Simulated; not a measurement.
# Ba2Ta2Ge2O10, r2SCAN: a self-consistent calculation at fixed positions

Program: an electronic-structure code (development build), plane waves with its own PAW datasets. The cell is a known structure type with other elements put in, at an estimated volume. It was generated, and needn't be a real material.

## Input

Lengths are in Å, energies in eV and positions fractional. Keys for the starting density, mixing and convergence are left out.

```yaml
crystal:
  lattice:
    - [3.578103, 4.663437, 0.0]
    - [3.578103, -4.663437, 0.0]
    - [3.255803, 0.0, -7.027512]
  atoms:
    - { symbol: Ba, position: [0.32594, 0.67406, 0.25] }
    - { symbol: Ba, position: [0.67406, 0.32594, 0.75] }
    - { symbol: Ta, position: [0.0, 0.0, 0.0] }
    - { symbol: Ta, position: [0.0, 0.0, 0.5] }
    - { symbol: Ge, position: [0.31758, 0.68242, 0.75] }
    - { symbol: Ge, position: [0.68242, 0.31758, 0.25] }
    - { symbol: O, position: [0.06634, 0.93366, 0.25] }
    - { symbol: O, position: [0.93366, 0.06634, 0.75] }
    - { symbol: O, position: [0.63408, 0.75742, 0.58882] }
    - { symbol: O, position: [0.24258, 0.36592, 0.91118] }
    - { symbol: O, position: [0.36592, 0.24258, 0.41118] }
    - { symbol: O, position: [0.75742, 0.63408, 0.08882] }
    - { symbol: O, position: [0.30306, 0.89238, 0.88763] }
    - { symbol: O, position: [0.10762, 0.69694, 0.61237] }
    - { symbol: O, position: [0.69694, 0.10762, 0.11237] }
    - { symbol: O, position: [0.89238, 0.30306, 0.38763] }
kpoints:
  mp_grid: { grid: [4, 4, 3], shift: [0.5, 0.5, 0.0] }
magnetization:
  spin_polarized: false
scf:
  occupations: { method: gaussian, width: 0.0825 }
  lower_state_search: "off"
hamiltonian:
  pseudopotentials: { kind: paw }
  xc: r2scan
basis:
  ecutwfc: 500
```

## Result

- Free energy: -46123.8580 eV per cell, -2882.7411 eV per atom (its zero depends on the PAW datasets)
- Energy extrapolated to zero smearing: -46123.8491 eV per cell
- Valence electrons: 134
- k-points at the start of the run: 16
- Spin: not polarised

Electrons near each atom are the smooth valence density's integral over a sphere (radii in Å: Ba 1.40, Ta 1.40, Ge 1.40, O 0.95). The spheres may overlap, only waves up to 11 Å⁻¹ are summed, and the values aren't ionic charges.

| Atom | Electrons |
|---|---|
| Ba 1 | 7.47 |
| Ba 2 | 7.47 |
| Ta 3 | 11.42 |
| Ta 4 | 11.42 |
| Ge 5 | 14.26 |
| Ge 6 | 14.26 |
| O 7 | 5.79 |
| O 8 | 5.79 |
| O 9 | 5.76 |
| O 10 | 5.76 |
| O 11 | 5.76 |
| O 12 | 5.76 |
| O 13 | 5.77 |
| O 14 | 5.77 |
| O 15 | 5.77 |
| O 16 | 5.77 |

Long-wave Fourier components of the smooth valence density, as its integral over the cell times exp(-iG·r), in electrons:

| h k l | d, Å | Re | Im |
|---|---|---|---|
| 0 1 0 | 5.329 | 12.2 | 0.00 |
| 1 0 0 | 5.329 | 12.2 | 0.00 |
| 0 1 1 | 5.196 | -15.3 | 0.00 |
| 1 0 1 | 5.196 | 15.3 | 0.00 |
| 1 -1 0 | 4.663 | 0.78 | 0.00 |
| 1 -1 1 | 3.886 | -15.9 | 0.00 |
| 1 -1 -1 | 3.886 | 15.9 | 0.00 |
| 0 1 -1 | 3.679 | 20.6 | 0.00 |
| 1 0 -1 | 3.679 | -20.6 | 0.00 |
| 0 1 2 | 3.550 | 35.4 | 0.00 |
| 1 0 2 | 3.550 | 35.4 | 0.00 |
| 0 0 2 | 3.514 | -12.5 | 0.00 |
| 1 1 0 | 3.247 | 42.7 | 0.00 |
| 1 1 2 | 3.128 | -21.5 | 0.00 |

This state isn't known to be the ground state.
